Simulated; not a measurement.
# Zn3Sb2, PBE: a self-consistent calculation at fixed positions

Program: an electronic-structure code (development build), plane waves with its own PAW datasets. The cell is a known structure type with other elements put in, at an estimated volume, with no exact symmetry. It was generated, and needn't be a real material.

## Input

Lengths are in Å, energies in eV and positions fractional. Keys for the starting density, mixing and convergence are left out.

```yaml
crystal:
  lattice:
    - [4.5805928, -0.00077218, 0.00026706]
    - [-2.29096455, 3.96735559, 0.00045811]
    - [0.0004221, 0.00108025, 7.2417206]
  atoms:
    - { symbol: Zn, position: [0.3584, 0.705732, 0.639313] }
    - { symbol: Zn, position: [0.674737, 0.331917, 0.384994] }
    - { symbol: Sb, position: [0.298778, 0.662198, 0.223845] }
    - { symbol: Sb, position: [0.664942, 0.34961, 0.765433] }
    - { symbol: Zn, position: [0.994957, 0.012113, 0.016844] }
kpoints:
  mp_grid: { grid: [5, 5, 3], shift: [0.0, 0.0, 0.5] }
magnetization:
  spin_polarized: false
scf:
  occupations: { method: fermi_dirac }
  lower_state_search: "off"
hamiltonian:
  pseudopotentials: { kind: paw }
  xc: pbe
basis:
  ecutwfc: 420
```

## Result

- Free energy: -22925.4140 eV per cell, -4585.0828 eV per atom (its zero depends on the PAW datasets)
- Energy extrapolated to zero smearing: -22925.3753 eV per cell
- Valence electrons: 66
- k-points at the start of the run: 38
- Spin: not polarised

Electrons near each atom are the smooth valence density's integral over a sphere (radii in Å: Zn 1.40, Sb 1.40). The spheres may overlap, only waves up to 11 Å⁻¹ are summed, and the values aren't ionic charges.

| Atom | Electrons |
|---|---|
| Zn 1 | 11.04 |
| Zn 2 | 11.04 |
| Sb 3 | 13.04 |
| Sb 4 | 13.08 |
| Zn 5 | 10.86 |

Long-wave Fourier components of the smooth valence density, as its integral over the cell times exp(-iG·r), in electrons:

| h k l | d, Å | Re | Im |
|---|---|---|---|
| 0 0 1 | 7.242 | -0.90 | 0.13 |
| 1 -1 0 | 3.967 | -12.6 | -0.87 |
| 0 1 0 | 3.967 | -9.81 | 0.58 |
| 1 0 0 | 3.966 | -9.59 | 0.39 |
| 0 0 2 | 3.621 | -11.1 | -3.22 |
| 0 1 1 | 3.480 | 16.8 | -0.32 |
| 1 -1 -1 | 3.480 | 8.68 | 1.43 |
| 1 -1 1 | 3.479 | 20.4 | 3.05 |
| 1 0 1 | 3.479 | 7.65 | -6.69 |
| 0 1 -1 | 3.479 | 8.10 | 0.83 |
| 1 0 -1 | 3.478 | 21.8 | 2.72 |
| 0 1 2 | 2.675 | 33.6 | -5.82 |
| 1 -1 -2 | 2.675 | -0.37 | 0.75 |
| 1 0 2 | 2.675 | -2.28 | 2.34 |

This state isn't known to be the ground state.
